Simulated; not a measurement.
# MnC3H9, a composed functional: a self-consistent calculation at fixed positions

Program: an electronic-structure code (development build), plane waves with its own PAW datasets. The system is an isolated atom, molecule or cluster in a periodic box.

## Input

Lengths are in Å, energies in eV and positions fractional. Keys for the starting density, mixing and convergence are left out.

```yaml
crystal:
  lattice:
    - [10.520831, 0.0, 0.0]
    - [0.0, 12.444426, 0.0]
    - [0.0, 0.0, 12.023701]
  atoms:
    - { symbol: Mn, position: [0.482056818, 0.506618575, 0.520748863] }
    - { symbol: C, position: [0.492682739, 0.507827328, 0.353979247] }
    - { symbol: H, position: [0.577190282, 0.528693691, 0.328781671] }
    - { symbol: H, position: [0.481144628, 0.427678615, 0.332194711] }
    - { symbol: H, position: [0.409012752, 0.564535616, 0.322489804] }
    - { symbol: C, position: [0.43409202, 0.6358412, 0.598843873] }
    - { symbol: H, position: [0.511987474, 0.686676196, 0.612679181] }
    - { symbol: H, position: [0.368556536, 0.688413031, 0.543647357] }
    - { symbol: H, position: [0.37341708, 0.613987748, 0.677510196] }
    - { symbol: C, position: [0.537514299, 0.373819577, 0.606747075] }
    - { symbol: H, position: [0.631443464, 0.375084005, 0.624755645] }
    - { symbol: H, position: [0.47314261, 0.370473982, 0.675618812] }
    - { symbol: H, position: [0.509147655, 0.311586969, 0.558473662] }
kpoints:
  mp_grid: { grid: [1, 1, 1], shift: [0.0, 0.0, 0.0] }
magnetization:
  spin_polarized: false
scf:
  occupations: { method: cold, width: 0.0369 }
  lower_state_search: "off"
hamiltonian:
  pseudopotentials: { kind: paw }
  xc: { exchange: r2scan, correlation: pbesol }
basis:
  ecutwfc: 500
```

## Result

- Free energy: -4806.9968 eV per cell, -369.7690 eV per atom (its zero depends on the PAW datasets)
- Energy extrapolated to zero smearing: -4806.9968 eV per cell
- Valence electrons: 36
- k-points at the start of the run: 1
- Spin: not polarised

Electrons near each atom are the smooth valence density's integral over a sphere (radii in Å: Mn 1.40, C 1.06, H 0.66). The spheres may overlap, only waves up to 11 Å⁻¹ are summed, and the values aren't ionic charges.

| Atom | Electrons |
|---|---|
| Mn 1 | 14.68 |
| C 2 | 4.54 |
| H 3 | 1.04 |
| H 4 | 0.94 |
| H 5 | 0.76 |
| C 6 | 4.39 |
| H 7 | 0.93 |
| H 8 | 0.80 |
| H 9 | 0.78 |
| C 10 | 4.64 |
| H 11 | 0.98 |
| H 12 | 0.90 |
| H 13 | 0.98 |

Long-wave Fourier components of the smooth valence density, as its integral over the cell times exp(-iG·r), in electrons:

| h k l | d, Å | Re | Im |
|---|---|---|---|
| 0 1 0 | 12.444 | -29.7 | 1.24 |
| 0 0 1 | 12.024 | -28.5 | 4.60 |
| 1 0 0 | 10.521 | -33.0 | -3.31 |
| 0 1 1 | 8.647 | 23.9 | -2.85 |
| 0 1 -1 | 8.647 | 23.4 | 0.60 |
| 1 1 0 | 8.034 | 30.9 | 1.86 |
| 1 -1 0 | 8.034 | 24.1 | 3.27 |
| 1 0 1 | 7.918 | 26.9 | -1.17 |
| 1 0 -1 | 7.918 | 25.7 | 6.54 |
| 1 1 1 | 6.680 | -25.5 | 1.74 |
| 1 1 -1 | 6.680 | -24.0 | -4.50 |
| 1 -1 1 | 6.680 | -19.5 | -3.24 |
| 1 -1 -1 | 6.680 | -19.6 | -2.42 |
| 0 2 0 | 6.222 | 16.7 | -1.45 |

This state isn't known to be the ground state.
